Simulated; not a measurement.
# FeO2Li, r2SCAN: a self-consistent calculation at fixed positions

Program: an electronic-structure code (development build), plane waves with its own PAW datasets. The cell is a known structure type with other elements put in, at an estimated volume. It was generated, and needn't be a real material.

## Input

Lengths are in Å, energies in eV and positions fractional. Keys for the starting density, mixing and convergence are left out.

```yaml
crystal:
  lattice:
    - [2.81323734, 0.0, 0.0]
    - [-1.40661867, 2.4363413, 0.0]
    - [-1.40661867, 0.81211343, 4.88270579]
  atoms:
    - { symbol: Fe, position: [0.5, 0.5, 0.5] }
    - { symbol: O, position: [0.2418, 0.7582, 0.7254] }
    - { symbol: O, position: [0.7582, 0.2418, 0.2746] }
    - { symbol: Li, position: [0.0, 0.0, 0.0] }
kpoints:
  mp_grid: { grid: [7, 7, 4], shift: [0.5, 0.5, 0.5] }
magnetization:
  spin_polarized: false
scf:
  occupations: { method: fermi_dirac }
  lower_state_search: "off"
hamiltonian:
  pseudopotentials: { kind: paw }
  xc: r2scan
basis:
  ecutwfc: 500
```

## Result

- Free energy: -5829.5495 eV per cell, -1457.3874 eV per atom (its zero depends on the PAW datasets)
- Energy extrapolated to zero smearing: -5829.4623 eV per cell
- Valence electrons: 31
- k-points at the start of the run: 56
- Spin: not polarised

Electrons near each atom are the smooth valence density's integral over a sphere (radii in Å: Fe 1.40, O 0.95, Li 1.40). The spheres may overlap, only waves up to 11 Å⁻¹ are summed, and the values aren't ionic charges.

| Atom | Electrons |
|---|---|
| Fe 1 | 16.64 |
| O 2 | 5.75 |
| O 3 | 5.75 |
| Li 4 | 3.37 |

Long-wave Fourier components of the smooth valence density, as its integral over the cell times exp(-iG·r), in electrons:

| h k l | d, Å | Re | Im |
|---|---|---|---|
| 0 0 1 | 4.883 | -13.0 | 0.00 |
| 0 0 2 | 2.441 | 4.32 | 0.00 |
| 1 0 0 | 2.403 | -7.80 | 0.00 |
| 1 -1 -1 | 2.403 | -7.80 | 0.00 |
| 0 1 0 | 2.403 | -7.80 | 0.00 |
| 1 0 -1 | 2.312 | 3.97 | 0.00 |
| 1 -1 0 | 2.312 | 3.97 | 0.00 |
| 0 1 1 | 2.312 | 3.97 | 0.00 |
| 0 1 -1 | 2.028 | 16.1 | 0.00 |
| 1 0 1 | 2.028 | 16.1 | 0.00 |
| 1 -1 -2 | 2.028 | 16.1 | 0.00 |
| 1 0 -2 | 1.873 | -5.08 | 0.00 |
| 1 -1 1 | 1.873 | -5.08 | 0.00 |
| 0 1 2 | 1.873 | -5.08 | 0.00 |

This state isn't known to be the ground state.
